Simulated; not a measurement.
# Li4Dy4O8, PBE: a self-consistent calculation at fixed positions

Program: an electronic-structure code (development build), plane waves with its own PAW datasets. The cell is disordered. It was generated, and needn't be a real material.

## Input

Lengths are in Å, energies in eV and positions fractional. Keys for the starting density, mixing and convergence are left out.

```yaml
crystal:
  lattice:
    - [6.334439, -0.985344, 0.055028]
    - [1.168806, 6.084162, -0.173802]
    - [-0.408854, 0.14847, 6.035812]
  atoms:
    - { symbol: Li, position: [0.018499, 0.252866, 0.49381] }
    - { symbol: Li, position: [0.700064, 0.110515, 0.288224] }
    - { symbol: Li, position: [0.37567, 0.906253, 0.334104] }
    - { symbol: Li, position: [0.629837, 0.973518, 0.676781] }
    - { symbol: Dy, position: [0.020003, 0.205636, 0.985917] }
    - { symbol: Dy, position: [0.05976, 0.809451, 0.632932] }
    - { symbol: Dy, position: [0.368646, 0.560181, 0.989642] }
    - { symbol: Dy, position: [0.654258, 0.546357, 0.458318] }
    - { symbol: O, position: [0.844844, 0.849328, 0.97293] }
    - { symbol: O, position: [0.604404, 0.858257, 0.080355] }
    - { symbol: O, position: [0.293601, 0.238, 0.318382] }
    - { symbol: O, position: [0.097123, 0.830281, 0.089816] }
    - { symbol: O, position: [0.674603, 0.297543, 0.781209] }
    - { symbol: O, position: [0.954951, 0.678933, 0.251951] }
    - { symbol: O, position: [0.714624, 0.415192, 0.073917] }
    - { symbol: O, position: [0.357857, 0.360502, 0.613779] }
kpoints:
  mp_grid: { grid: [3, 3, 3], shift: [0.0, 0.0, 0.0] }
magnetization:
  spin_polarized: false
scf:
  occupations: { method: fermi_dirac }
  lower_state_search: "off"
hamiltonian:
  pseudopotentials: { kind: paw }
  xc: pbe
basis:
  ecutwfc: 420
```

## Result

- Free energy: -47757.5955 eV per cell, -2984.8497 eV per atom (its zero depends on the PAW datasets)
- Energy extrapolated to zero smearing: -47756.0903 eV per cell
- Valence electrons: 140
- k-points at the start of the run: 14
- Spin: not polarised

Electrons near each atom are the smooth valence density's integral over a sphere (radii in Å: Li 1.40, Dy 1.40, O 0.95). The spheres may overlap, only waves up to 11 Å⁻¹ are summed, and the values aren't ionic charges.

| Atom | Electrons |
|---|---|
| Li 1 | 2.80 |
| Li 2 | 2.80 |
| Li 3 | 2.90 |
| Li 4 | 2.78 |
| Dy 5 | 17.90 |
| Dy 6 | 17.94 |
| Dy 7 | 17.89 |
| Dy 8 | 17.89 |
| O 9 | 5.46 |
| O 10 | 5.49 |
| O 11 | 5.45 |
| O 12 | 5.53 |
| O 13 | 5.43 |
| O 14 | 5.45 |
| O 15 | 5.50 |
| O 16 | 5.39 |

Long-wave Fourier components of the smooth valence density, as the integral over the cell of the density times exp(-iG·r), in electrons:

| h k l | d, Å | Re | Im |
|---|---|---|---|
| 1 0 0 | 6.395 | 9.75 | 2.37 |
| 0 1 0 | 6.193 | -17.9 | 9.22 |
| 0 0 1 | 6.039 | 15.3 | -0.28 |
| 1 0 -1 | 4.532 | 3.23 | -13.9 |
| 1 1 0 | 4.527 | 27.2 | 0.04 |
| 1 -1 0 | 4.375 | 27.2 | -7.00 |
| 0 1 -1 | 4.356 | 3.59 | -12.1 |
| 0 1 1 | 4.293 | 4.91 | -3.98 |
| 1 0 1 | 4.262 | 11.3 | -0.06 |
| 1 1 -1 | 3.720 | 23.2 | -17.5 |
| 1 -1 -1 | 3.598 | -1.86 | 39.1 |
| 1 1 1 | 3.532 | -2.95 | 13.6 |
| 1 -1 1 | 3.490 | -1.83 | 35.4 |
| 2 0 0 | 3.197 | 9.84 | -13.8 |

This state isn't known to be the ground state. Spin polarisation was switched off, and a magnetic state may lie much lower.
